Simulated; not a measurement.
# O4ClBi2Dy, r2SCAN: a self-consistent calculation at fixed positions

Program: an electronic-structure code (development build), plane waves with its own PAW datasets. The cell is strained, with displaced atoms. It was generated, and needn't be a real material.

## Input

Lengths are in Å, energies in eV and positions fractional. Keys for the starting density, mixing and convergence are left out.

```yaml
crystal:
  lattice:
    - [3.860817, 0.014644, -0.038753]
    - [0.014644, 3.784944, -0.020413]
    - [-0.089389, -0.047086, 8.932051]
  atoms:
    - { symbol: O, position: [0.50618, 0.008144, 0.843378] }
    - { symbol: O, position: [0.006357, 0.49641, 0.838727] }
    - { symbol: O, position: [0.50088, 0.001665, 0.15681] }
    - { symbol: O, position: [0.991145, 0.496021, 0.157211] }
    - { symbol: Cl, position: [0.996091, 0.985638, 0.497709] }
    - { symbol: Bi, position: [0.502193, 0.513548, 0.722754] }
    - { symbol: Bi, position: [0.50318, 0.501906, 0.282541] }
    - { symbol: Dy, position: [0.004315, 0.013631, 0.995956] }
kpoints:
  mp_grid: { grid: [5, 5, 2], shift: [0.0, 0.0, 0.5] }
magnetization:
  spin_polarized: false
scf:
  occupations: { method: fermi_dirac }
  lower_state_search: standard
hamiltonian:
  pseudopotentials: { kind: paw }
  xc: r2scan
basis:
  ecutwfc: 500
```

## Result

- Free energy: -38800.1117 eV per cell, -4850.0140 eV per atom (its zero depends on the PAW datasets)
- Energy extrapolated to zero smearing: -38799.9879 eV per cell
- Valence electrons: 81
- k-points at the start of the run: 25
- Spin: not polarised

Electrons near each atom are the smooth valence density's integral over a sphere (radii in Å: O 0.95, Cl 1.28, Bi 1.40, Dy 1.40). The spheres may overlap, only waves up to 11 Å⁻¹ are summed, and the values aren't ionic charges.

| Atom | Electrons |
|---|---|
| O 1 | 5.77 |
| O 2 | 5.77 |
| O 3 | 5.74 |
| O 4 | 5.73 |
| Cl 5 | 6.22 |
| Bi 6 | 12.80 |
| Bi 7 | 12.74 |
| Dy 8 | 17.86 |

Long-wave Fourier components of the smooth valence density, as its integral over the cell times exp(-iG·r), in electrons:

| h k l | d, Å | Re | Im |
|---|---|---|---|
| 0 0 1 | 8.930 | 19.8 | 0.52 |
| 0 0 2 | 4.465 | -7.69 | 1.46 |
| 1 0 0 | 3.860 | -0.03 | 0.35 |
| 0 1 0 | 3.785 | -0.05 | -0.46 |
| 1 0 -1 | 3.569 | 12.8 | -0.69 |
| 1 0 1 | 3.518 | 13.4 | -0.06 |
| 0 1 -1 | 3.498 | 13.7 | -2.21 |
| 0 1 1 | 3.471 | 12.7 | -1.83 |
| 0 0 3 | 2.977 | -0.49 | 0.05 |
| 1 0 -2 | 2.950 | 29.6 | -0.75 |
| 0 1 -2 | 2.902 | 29.5 | -1.57 |
| 1 0 2 | 2.892 | 29.6 | -0.41 |
| 0 1 2 | 2.872 | 29.9 | -0.87 |
| 1 1 0 | 2.713 | 11.6 | -1.70 |

This state isn't known to be the ground state.
